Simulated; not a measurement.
# K8Zr4, PBEsol: a self-consistent calculation at fixed positions

Program: an electronic-structure code (development build), plane waves with its own PAW datasets. The cell is a slab in vacuum. It was generated, and needn't be a real material.

## Input

Lengths are in Å, energies in eV and positions fractional. Keys for the starting density, mixing and convergence are left out.

```yaml
crystal:
  lattice:
    - [6.50926, 0.0, 0.0]
    - [-0.123252, -6.971747, 0.0]
    - [0.0, 0.0, 21.45429]
  atoms:
    - { symbol: K, position: [0.230131, 0.705614, 0.220905] }
    - { symbol: K, position: [0.654339, 0.725303, 0.506213] }
    - { symbol: K, position: [0.305093, 0.28773, 0.044856] }
    - { symbol: K, position: [0.70032, 0.196596, 0.313404] }
    - { symbol: Zr, position: [0.289152, 0.724579, 0.040251] }
    - { symbol: Zr, position: [0.725278, 0.681094, 0.293552] }
    - { symbol: Zr, position: [0.316512, 0.22183, 0.231348] }
    - { symbol: Zr, position: [0.714217, 0.156181, 0.477407] }
    - { symbol: K, position: [0.707634, 0.999362, 0.108462] }
    - { symbol: K, position: [0.177483, 0.998562, 0.391113] }
    - { symbol: K, position: [0.752191, 0.502683, 0.122096] }
    - { symbol: K, position: [0.196599, 0.504523, 0.387336] }
kpoints:
  mp_grid: { grid: [3, 3, 1], shift: [0.5, 0.5, 0.0] }
magnetization:
  spin_polarized: false
scf:
  occupations: { method: fermi_dirac, width: 0.0765 }
  lower_state_search: "off"
hamiltonian:
  pseudopotentials: { kind: paw }
  xc: pbesol
basis:
  ecutwfc: 420
```

## Result

- Free energy: -28621.4411 eV per cell, -2385.1201 eV per atom (its zero depends on the PAW datasets)
- Energy extrapolated to zero smearing: -28621.0429 eV per cell
- Valence electrons: 120
- k-points at the start of the run: 5
- Spin: not polarised

Electrons near each atom are the smooth valence density's integral over a sphere (radii in Å: K 1.40, Zr 1.40). The spheres may overlap, only waves up to 11 Å⁻¹ are summed, and the values aren't ionic charges.

| Atom | Electrons |
|---|---|
| K 1 | 7.88 |
| K 2 | 7.85 |
| K 3 | 7.88 |
| K 4 | 7.91 |
| Zr 5 | 9.84 |
| Zr 6 | 9.74 |
| Zr 7 | 9.77 |
| Zr 8 | 9.83 |
| K 9 | 7.84 |
| K 10 | 7.85 |
| K 11 | 7.84 |
| K 12 | 7.84 |

Long-wave Fourier components of the smooth valence density, as its integral over the cell times exp(-iG·r), in electrons:

| h k l | d, Å | Re | Im |
|---|---|---|---|
| 0 0 1 | 21.454 | -4.58 | -69.9 |
| 0 0 2 | 10.727 | 6.72 | -1.23 |
| 0 0 3 | 7.151 | 1.58 | -16.6 |
| 0 1 0 | 6.972 | -1.02 | 1.51 |
| 0 1 1 | 6.630 | -8.67 | 6.64 |
| 0 1 -1 | 6.630 | -6.28 | 1.01 |
| 1 0 0 | 6.508 | -14.7 | 0.53 |
| 1 0 1 | 6.228 | -5.94 | -12.3 |
| 1 0 -1 | 6.228 | -0.62 | -23.7 |
| 0 1 2 | 5.846 | 9.11 | 5.28 |
| 0 1 -2 | 5.846 | 0.59 | -1.38 |
| 1 0 2 | 5.564 | -1.50 | 10.3 |
| 1 0 -2 | 5.564 | -6.13 | -4.86 |
| 0 0 4 | 5.364 | 13.3 | -15.2 |

This state isn't known to be the ground state.
